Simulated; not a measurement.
# C2H4, PBE0: a self-consistent calculation at fixed positions

Program: an electronic-structure code (development build), plane waves with its own PAW datasets. The cell is a known structure type with other elements put in, then strained and with its atoms displaced. It was generated, and needn't be a real material.

## Input

Lengths are in Å, energies in eV and positions fractional. Keys for the starting density, mixing and convergence are left out.

```yaml
crystal:
  lattice:
    - [-0.013332, 3.392415, 0.028117]
    - [3.418738, -0.013332, 0.002988]
    - [1.700214, 1.666115, -2.910338]
  atoms:
    - { symbol: C, position: [0.001799, 0.003718, 0.010525] }
    - { symbol: C, position: [0.738205, 0.24439, 0.507476] }
    - { symbol: H, position: [0.387109, 0.346134, 0.734516] }
    - { symbol: H, position: [0.670705, 0.125497, 0.240852] }
    - { symbol: H, position: [0.889149, 0.87741, 0.749942] }
    - { symbol: H, position: [0.0972, 0.633114, 0.222276] }
kpoints:
  mp_grid: { grid: [4, 4, 4], shift: [0, 0, 0] }
magnetization:
  spin_polarized: false
scf:
  occupations: { method: fermi_dirac }
hamiltonian:
  pseudopotentials: { kind: paw }
  xc: pbe0
basis:
  ecutwfc: 420
```

## Result

The hybrid ran on the mesh above. Its free energy and density were then corrected to a 6×6×6 mesh, by adding the change that a PBE run showed between the two meshes.

- Free energy: -555.5105 eV per cell, -92.5851 eV per atom (its zero depends on the PAW datasets)
- Valence electrons: 12
- k-points at the start of the run: 36
- Spin: not polarised

Electrons near each atom are the smooth valence density's integral over a sphere (radii in Å: C 1.06, H 0.66). The spheres may overlap, only waves up to 11 Å⁻¹ are summed, and the values aren't ionic charges.

| Atom | Electrons |
|---|---|
| C 1 | 3.78 |
| C 2 | 3.73 |
| H 3 | 0.76 |
| H 4 | 0.77 |
| H 5 | 0.66 |
| H 6 | 0.74 |

Long-wave Fourier components of the smooth valence density, as the integral over the cell of the density times exp(-iG·r), in electrons:

| h k l | d, Å | Re | Im |
|---|---|---|---|
| 1 0 0 | 2.955 | 2.31 | 2.40 |
| 0 1 0 | 2.954 | 2.46 | -2.37 |
| 0 1 1 | 2.949 | 2.37 | 2.21 |
| 0 0 1 | 2.926 | 0.07 | -0.05 |
| 1 0 1 | 2.914 | 2.58 | -2.59 |
| 1 -1 0 | 2.417 | 0.01 | -0.18 |
| 1 1 1 | 2.398 | 0.01 | -0.28 |
| 1 -1 -1 | 1.873 | 1.70 | -1.20 |
| 1 1 0 | 1.867 | 1.98 | 1.42 |
| 1 -1 1 | 1.854 | 1.90 | 1.30 |
| 1 1 2 | 1.843 | 2.00 | -1.44 |
| 0 2 1 | 1.709 | 0.16 | -0.22 |
| 1 0 -1 | 1.703 | 0.82 | -0.60 |
| 2 0 1 | 1.696 | 0.24 | 0.08 |

This state isn't known to be the ground state.
